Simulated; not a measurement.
# Ni2Al4N8, r2SCAN: a self-consistent calculation at fixed positions

Program: an electronic-structure code (development build), plane waves with its own PAW datasets. The cell is a known structure type with other elements put in, at an estimated volume. It was generated, and needn't be a real material.

## Input

Lengths are in Å, energies in eV and positions fractional. Keys for the starting density, mixing and convergence are left out.

```yaml
crystal:
  lattice:
    - [0.0, 4.07669939, 4.07669939]
    - [4.07669939, 0.0, 4.07669939]
    - [4.07669939, 4.07669939, 0.0]
  atoms:
    - { symbol: Ni, position: [0.125, 0.125, 0.125] }
    - { symbol: Ni, position: [0.875, 0.875, 0.875] }
    - { symbol: Al, position: [0.5, 0.5, 0.5] }
    - { symbol: Al, position: [0.0, 0.5, 0.5] }
    - { symbol: Al, position: [0.5, 0.5, 0.0] }
    - { symbol: Al, position: [0.5, 0.0, 0.5] }
    - { symbol: "N", position: [0.2638, 0.2638, 0.2638] }
    - { symbol: "N", position: [0.2914, 0.7362, 0.7362] }
    - { symbol: "N", position: [0.2638, 0.2638, 0.7086] }
    - { symbol: "N", position: [0.7362, 0.2914, 0.7362] }
    - { symbol: "N", position: [0.7086, 0.2638, 0.2638] }
    - { symbol: "N", position: [0.7362, 0.7362, 0.7362] }
    - { symbol: "N", position: [0.2638, 0.7086, 0.2638] }
    - { symbol: "N", position: [0.7362, 0.7362, 0.2914] }
kpoints:
  mp_grid: { grid: [4, 4, 4], shift: [0.0, 0.0, 0.0] }
magnetization:
  spin_polarized: false
scf:
  occupations: { method: fermi_dirac }
  lower_state_search: "off"
hamiltonian:
  pseudopotentials: { kind: paw }
  xc: r2scan
basis:
  ecutwfc: 500
```

## Result

- Free energy: -16929.6004 eV per cell, -1209.2572 eV per atom (its zero depends on the PAW datasets)
- Energy extrapolated to zero smearing: -16929.4148 eV per cell
- Valence electrons: 88
- k-points at the start of the run: 8
- Spin: not polarised

Electrons near each atom are the smooth valence density's integral over a sphere (radii in Å: Ni 1.38, Al 1.40, N 1.02). The spheres may overlap, only waves up to 11 Å⁻¹ are summed, and the values aren't ionic charges.

| Atom | Electrons |
|---|---|
| Ni 1 | 17.87 |
| Ni 2 | 17.87 |
| Al 3 | 3.89 |
| Al 4 | 3.89 |
| Al 5 | 3.89 |
| Al 6 | 3.89 |
| N 7 | 4.94 |
| N 8 | 4.94 |
| N 9 | 4.94 |
| N 10 | 4.94 |
| N 11 | 4.94 |
| N 12 | 4.94 |
| N 13 | 4.94 |
| N 14 | 4.94 |

Long-wave Fourier components of the smooth valence density, as its integral over the cell times exp(-iG·r), in electrons:

| h k l | d, Å | Re | Im |
|---|---|---|---|
| 0 0 1 | 4.707 | 14.7 | 0.00 |
| 0 1 0 | 4.707 | 14.7 | 0.00 |
| 1 0 0 | 4.707 | 14.7 | 0.00 |
| 1 1 1 | 4.707 | -14.7 | 0.00 |
| 0 1 -1 | 2.883 | 27.0 | 0.00 |
| 1 0 -1 | 2.883 | 27.0 | 0.00 |
| 1 1 2 | 2.883 | -27.0 | 0.00 |
| 1 2 1 | 2.883 | -27.0 | 0.00 |
| 1 -1 0 | 2.883 | 27.0 | 0.00 |
| 2 1 1 | 2.883 | -27.0 | 0.00 |
| 1 1 -1 | 2.458 | 16.4 | 0.00 |
| 1 2 0 | 2.458 | -16.4 | 0.00 |
| 1 2 2 | 2.458 | -16.4 | 0.00 |
| 2 1 0 | 2.458 | -16.4 | 0.00 |

This state isn't known to be the ground state.
